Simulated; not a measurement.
# Ir2Nb2, r2SCAN +U: a self-consistent calculation at fixed positions

Program: an electronic-structure code (development build), plane waves with its own PAW datasets. The cell matches entry 2310905 of the Crystallography Open Database, at 1.004 times its volume per atom.

## Input

Lengths are in Å, energies in eV and positions fractional. Keys for the starting density, mixing and convergence are left out.

```yaml
crystal:
  lattice:
    - [4.03204414, 0.0, 0.0]
    - [0.0, 4.03204414, 0.0]
    - [0.0, 0.0, 3.86783872]
  atoms:
    - { symbol: Ir, position: [0.0, 0.0, 0.0] }
    - { symbol: Nb, position: [0.0, 0.5, 0.5] }
    - { symbol: Nb, position: [0.5, 0.0, 0.5] }
    - { symbol: Ir, position: [0.5, 0.5, 0.0] }
kpoints:
  mp_grid: { grid: [5, 5, 5], shift: [0.0, 0.0, 0.0] }
magnetization:
  spin_polarized: true
scf:
  occupations: { method: fermi_dirac }
hamiltonian:
  pseudopotentials: { kind: paw }
  xc: r2scan
  hubbard:
    projectors: all-electron-ortho-atomic
    sites:
      - { species: Ir, l: d, u_eff: 2.44 }
      - { species: Nb, l: d, u_eff: 0.93 }
basis:
  ecutwfc: 500
```

## Result

- Free energy: -33020.9777 eV per cell, -8255.2444 eV per atom (its zero depends on the PAW datasets)
- Energy extrapolated to zero smearing: -33020.9224 eV per cell
- Valence electrons: 60
- k-points at the start of the run: 18
- Spin: collinear, with every site's spin moment under 0.01 μB

Electrons near each atom are the smooth valence density's integral over a sphere (radii in Å: Ir 1.40, Nb 1.40). The spheres may overlap, only waves up to 11 Å⁻¹ are summed, and the values aren't ionic charges.

| Atom | Electrons |
|---|---|
| Ir 1 | 16.28 |
| Nb 2 | 11.49 |
| Nb 3 | 11.49 |
| Ir 4 | 16.28 |

Long-wave Fourier components of the smooth valence density, as its integral over the cell times exp(-iG·r), in electrons:

| h k l | d, Å | Re | Im |
|---|---|---|---|
| 0 0 1 | 3.868 | 7.37 | 0.00 |
| 1 1 0 | 2.851 | 6.32 | 0.00 |
| 1 -1 0 | 2.851 | 6.32 | 0.00 |
| 1 1 1 | 2.295 | 23.7 | 0.00 |
| 1 1 -1 | 2.295 | 23.7 | 0.00 |
| 1 -1 1 | 2.295 | 23.7 | 0.00 |
| 1 -1 -1 | 2.295 | 23.7 | 0.00 |
| 0 2 0 | 2.016 | 18.9 | 0.00 |
| 2 0 0 | 2.016 | 18.9 | 0.00 |
| 0 0 2 | 1.934 | 17.5 | 0.00 |
| 0 2 1 | 1.788 | 3.25 | 0.00 |
| 0 2 -1 | 1.788 | 3.25 | 0.00 |
| 2 0 1 | 1.788 | 3.25 | 0.00 |
| 2 0 -1 | 1.788 | 3.25 | 0.00 |

This state isn't known to be the ground state.
